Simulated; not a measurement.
# ZrAu3, r2SCAN0: a self-consistent calculation at fixed positions

Program: an electronic-structure code (development build), plane waves with its own PAW datasets. The cell is a known structure type with other elements put in, at an estimated volume. It was generated, and needn't be a real material.

## Input

Lengths are in Å, energies in eV and positions fractional. Keys for the starting density, mixing and convergence are left out.

```yaml
crystal:
  lattice:
    - [4.279855, 0.0, 0.0]
    - [0.0, 4.279855, 0.0]
    - [0.0, 0.0, 4.279855]
  atoms:
    - { symbol: Zr, position: [0.0, 0.0, 0.0] }
    - { symbol: Au, position: [0.0, 0.5, 0.5] }
    - { symbol: Au, position: [0.5, 0.0, 0.5] }
    - { symbol: Au, position: [0.5, 0.5, 0.0] }
kpoints:
  mp_grid: { grid: [3, 3, 3], shift: [0, 0, 0] }
magnetization:
  spin_polarized: false
scf:
  occupations: { method: fermi_dirac, width: 0.0899 }
hamiltonian:
  pseudopotentials: { kind: paw }
  xc: r2scan0
basis:
  ecutwfc: 500
```

## Result

The hybrid ran on the mesh above. Its free energy and density were then corrected to a 4×4×4 mesh, by adding the change that an r2SCAN run showed between the two meshes.

- Free energy: -43676.6001 eV per cell, -10919.1500 eV per atom (its zero depends on the PAW datasets)
- Valence electrons: 69
- k-points at the start of the run: 4
- Spin: not polarised

Electrons near each atom are the smooth valence density's integral over a sphere (radii in Å: Zr 1.40, Au 1.40). The spheres may overlap, only waves up to 11 Å⁻¹ are summed, and the values aren't ionic charges.

| Atom | Electrons |
|---|---|
| Zr 1 | 9.65 |
| Au 2 | 17.90 |
| Au 3 | 17.90 |
| Au 4 | 17.90 |

Long-wave Fourier components of the smooth valence density, as the integral over the cell of the density times exp(-iG·r), in electrons:

| h k l | d, Å | Re | Im |
|---|---|---|---|
| 0 0 1 | 4.280 | -6.91 | 0.00 |
| 0 1 0 | 4.280 | -6.91 | 0.00 |
| 1 0 0 | 4.280 | -6.91 | 0.00 |
| 0 1 1 | 3.026 | -6.06 | 0.00 |
| 0 1 -1 | 3.026 | -6.06 | 0.00 |
| 1 0 1 | 3.026 | -6.06 | 0.00 |
| 1 0 -1 | 3.026 | -6.06 | 0.00 |
| 1 1 0 | 3.026 | -6.06 | 0.00 |
| 1 -1 0 | 3.026 | -6.06 | 0.00 |
| 1 1 1 | 2.471 | 33.1 | 0.00 |
| 1 1 -1 | 2.471 | 33.1 | 0.00 |
| 1 -1 1 | 2.471 | 33.1 | 0.00 |
| 1 -1 -1 | 2.471 | 33.1 | 0.00 |
| 0 0 2 | 2.140 | 27.2 | 0.00 |

This state isn't known to be the ground state.
